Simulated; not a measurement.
# ReRuAs4, r2SCAN: a self-consistent calculation at fixed positions

Program: an electronic-structure code (development build), plane waves with its own PAW datasets. The cell is a crystal's, with a point defect. It was generated, and needn't be a real material.

## Input

Lengths are in Å, energies in eV and positions fractional. Keys for the starting density, mixing and convergence are left out.

```yaml
crystal:
  lattice:
    - [5.596346, 0.007992, -0.02438]
    - [0.009104, 6.346273, -0.002067]
    - [-0.013333, -0.000992, 3.052128]
  atoms:
    - { symbol: Re, position: [0.004113, 0.996586, 0.99804] }
    - { symbol: Ru, position: [0.505052, 0.496874, 0.497599] }
    - { symbol: As, position: [0.168467, 0.369569, 0.987806] }
    - { symbol: As, position: [0.828963, 0.6402, 0.010052] }
    - { symbol: As, position: [0.671268, 0.133052, 0.493829] }
    - { symbol: As, position: [0.33845, 0.872005, 0.48378] }
kpoints:
  mp_grid: { grid: [3, 3, 6], shift: [0.0, 0.5, 0.0] }
magnetization:
  spin_polarized: false
scf:
  occupations: { method: fermi_dirac, width: 0.0354 }
  lower_state_search: "off"
hamiltonian:
  pseudopotentials: { kind: paw }
  xc: r2scan
basis:
  ecutwfc: 500
```

## Result

- Free energy: -36231.0715 eV per cell, -6038.5119 eV per atom (its zero depends on the PAW datasets)
- Energy extrapolated to zero smearing: -36231.0616 eV per cell
- Valence electrons: 91
- k-points at the start of the run: 28
- Spin: not polarised

Electrons near each atom are the smooth valence density's integral over a sphere (radii in Å: Re 1.40, Ru 1.40, As 1.40). The spheres may overlap, only waves up to 11 Å⁻¹ are summed, and the values aren't ionic charges.

| Atom | Electrons |
|---|---|
| Re 1 | 13.77 |
| Ru 2 | 15.25 |
| As 3 | 14.15 |
| As 4 | 14.21 |
| As 5 | 14.24 |
| As 6 | 14.24 |

Long-wave Fourier components of the smooth valence density, as its integral over the cell times exp(-iG·r), in electrons:

| h k l | d, Å | Re | Im |
|---|---|---|---|
| 0 1 0 | 6.346 | -0.59 | 0.25 |
| 1 0 0 | 5.596 | -1.73 | 0.61 |
| 1 1 0 | 4.203 | 6.73 | 0.01 |
| 1 -1 0 | 4.191 | 7.82 | -0.49 |
| 0 2 0 | 3.173 | 14.6 | 0.99 |
| 0 0 1 | 3.052 | -1.38 | -1.34 |
| 2 0 0 | 2.798 | -3.23 | -0.54 |
| 1 2 0 | 2.764 | 30.7 | -1.80 |
| 1 -2 0 | 2.757 | -34.5 | -1.12 |
| 0 1 -1 | 2.751 | -10.3 | 1.76 |
| 0 1 1 | 2.750 | -7.50 | 0.15 |
| 1 0 -1 | 2.689 | 33.6 | -1.66 |
| 1 0 1 | 2.670 | 34.7 | 0.25 |
| 2 1 0 | 2.563 | -23.9 | 1.58 |

This state isn't known to be the ground state.
